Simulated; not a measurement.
# GaTa4Se8, r2SCAN: a self-consistent calculation at fixed positions

Program: an electronic-structure code (development build), plane waves with its own PAW datasets. The cell is disordered. It was generated, and needn't be a real material.

## Input

Lengths are in Å, energies in eV and positions fractional. Keys for the starting density, mixing and convergence are left out.

```yaml
crystal:
  lattice:
    - [6.932406, -0.481466, -1.882756]
    - [0.151412, 6.892054, -0.347729]
    - [-0.315229, -0.562665, 6.592904]
  atoms:
    - { symbol: Ga, position: [0.649137, 0.943328, 0.085563] }
    - { symbol: Ta, position: [0.483412, 0.300934, 0.901615] }
    - { symbol: Ta, position: [0.266847, 0.717346, 0.825998] }
    - { symbol: Ta, position: [0.010555, 0.066554, 0.979041] }
    - { symbol: Ta, position: [0.576786, 0.620896, 0.550122] }
    - { symbol: Se, position: [0.334854, 0.236494, 0.420699] }
    - { symbol: Se, position: [0.961192, 0.189947, 0.410495] }
    - { symbol: Se, position: [0.67688, 0.082047, 0.56684] }
    - { symbol: Se, position: [0.825297, 0.604593, 0.081651] }
    - { symbol: Se, position: [0.25127, 0.851643, 0.325735] }
    - { symbol: Se, position: [0.193617, 0.478079, 0.143085] }
    - { symbol: Se, position: [0.930451, 0.418722, 0.754802] }
    - { symbol: Se, position: [0.922907, 0.821298, 0.481985] }
kpoints:
  mp_grid: { grid: [3, 3, 3], shift: [0.5, 0.5, 0.5] }
magnetization:
  spin_polarized: false
scf:
  occupations: { method: fermi_dirac }
  lower_state_search: "off"
hamiltonian:
  pseudopotentials: { kind: paw }
  xc: r2scan
basis:
  ecutwfc: 500
```

## Result

- Free energy: -87379.1243 eV per cell, -6721.4711 eV per atom (its zero depends on the PAW datasets)
- Energy extrapolated to zero smearing: -87378.9303 eV per cell
- Valence electrons: 193
- k-points at the start of the run: 14
- Spin: not polarised

Electrons near each atom are the smooth valence density's integral over a sphere (radii in Å: Ga 1.40, Ta 1.40, Se 1.40). The spheres may overlap, only waves up to 11 Å⁻¹ are summed, and the values aren't ionic charges.

| Atom | Electrons |
|---|---|
| Ga 1 | 11.81 |
| Ta 2 | 10.61 |
| Ta 3 | 10.65 |
| Ta 4 | 10.67 |
| Ta 5 | 10.65 |
| Se 6 | 14.99 |
| Se 7 | 14.98 |
| Se 8 | 14.98 |
| Se 9 | 14.91 |
| Se 10 | 14.96 |
| Se 11 | 15.00 |
| Se 12 | 15.02 |
| Se 13 | 14.96 |

Long-wave Fourier components of the smooth valence density, as its integral over the cell times exp(-iG·r), in electrons:

| h k l | d, Å | Re | Im |
|---|---|---|---|
| 1 0 0 | 6.846 | 20.1 | 3.50 |
| 0 1 0 | 6.818 | 3.08 | -3.03 |
| 0 0 1 | 6.244 | -12.7 | -12.4 |
| 1 0 -1 | 5.540 | 19.1 | 3.15 |
| 1 -1 0 | 5.030 | -2.30 | 8.87 |
| 0 1 -1 | 5.001 | -29.9 | 19.6 |
| 1 1 0 | 4.654 | -5.88 | 11.5 |
| 1 1 -1 | 4.462 | -15.6 | -10.1 |
| 0 1 1 | 4.290 | -15.1 | -3.97 |
| 1 -1 -1 | 4.154 | -11.2 | 15.2 |
| 1 0 1 | 4.036 | -16.3 | -8.34 |
| 1 -1 1 | 3.717 | -7.72 | -11.8 |
| 2 0 -1 | 3.488 | -4.34 | -36.0 |
| 2 0 0 | 3.423 | -6.92 | 14.1 |

This state isn't known to be the ground state.
